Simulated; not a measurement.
# Ge2N2, a composed functional: a self-consistent calculation at fixed positions

Program: an electronic-structure code (development build), plane waves with its own PAW datasets. The cell is a known structure type with other elements put in, then strained and with its atoms displaced. It was generated, and needn't be a real material.

## Input

Lengths are in Å, energies in eV and positions fractional. Keys for the starting density, mixing and convergence are left out.

```yaml
crystal:
  lattice:
    - [3.234925, 0.039327, -0.034066]
    - [-1.583404, 2.656192, 0.040249]
    - [-0.054893, 0.043197, 5.167452]
  atoms:
    - { symbol: Ge, position: [0.312773, 0.652351, 0.006918] }
    - { symbol: Ge, position: [0.664716, 0.345645, 0.507567] }
    - { symbol: "N", position: [0.313794, 0.649944, 0.372628] }
    - { symbol: "N", position: [0.661354, 0.34655, 0.869699] }
kpoints:
  mp_grid: { grid: [6, 7, 4], shift: [0.0, 0.5, 0.0] }
magnetization:
  spin_polarized: false
scf:
  occupations: { method: methfessel_paxton, width: 0.0604 }
  lower_state_search: "off"
hamiltonian:
  pseudopotentials: { kind: paw }
  xc: { exchange: slater, correlation: pbe }
basis:
  ecutwfc: 420
```

## Result

- Free energy: -9093.5329 eV per cell, -2273.3832 eV per atom (its zero depends on the PAW datasets)
- Energy extrapolated to zero smearing: -9093.5330 eV per cell
- Valence electrons: 38
- k-points at the start of the run: 86
- Spin: not polarised

Electrons near each atom are the smooth valence density's integral over a sphere (radii in Å: Ge 1.40, N 1.02). The spheres may overlap, only waves up to 11 Å⁻¹ are summed, and the values aren't ionic charges.

| Atom | Electrons |
|---|---|
| Ge 1 | 13.91 |
| Ge 2 | 13.96 |
| N 3 | 4.97 |
| N 4 | 4.97 |

Long-wave Fourier components of the smooth valence density, as its integral over the cell times exp(-iG·r), in electrons:

| h k l | d, Å | Re | Im |
|---|---|---|---|
| 0 0 1 | 5.166 | -0.05 | 0.10 |
| 1 0 0 | 2.799 | -11.1 | -0.81 |
| 1 -1 0 | 2.737 | -11.5 | -0.74 |
| 0 1 0 | 2.675 | -13.7 | -0.11 |
| 0 0 2 | 2.583 | 17.2 | 4.22 |
| 1 0 -1 | 2.471 | 5.08 | -11.5 |
| 1 0 1 | 2.451 | -3.40 | -12.1 |
| 1 -1 -1 | 2.446 | -4.92 | 11.2 |
| 0 1 1 | 2.393 | 3.75 | 10.7 |
| 1 -1 1 | 2.392 | 3.41 | 11.6 |
| 0 1 -1 | 2.359 | -3.76 | 10.6 |
| 1 0 -2 | 1.907 | -6.34 | 0.64 |
| 1 -1 -2 | 1.905 | -6.64 | 0.73 |
| 1 0 2 | 1.889 | -6.01 | -1.61 |

This state isn't known to be the ground state.
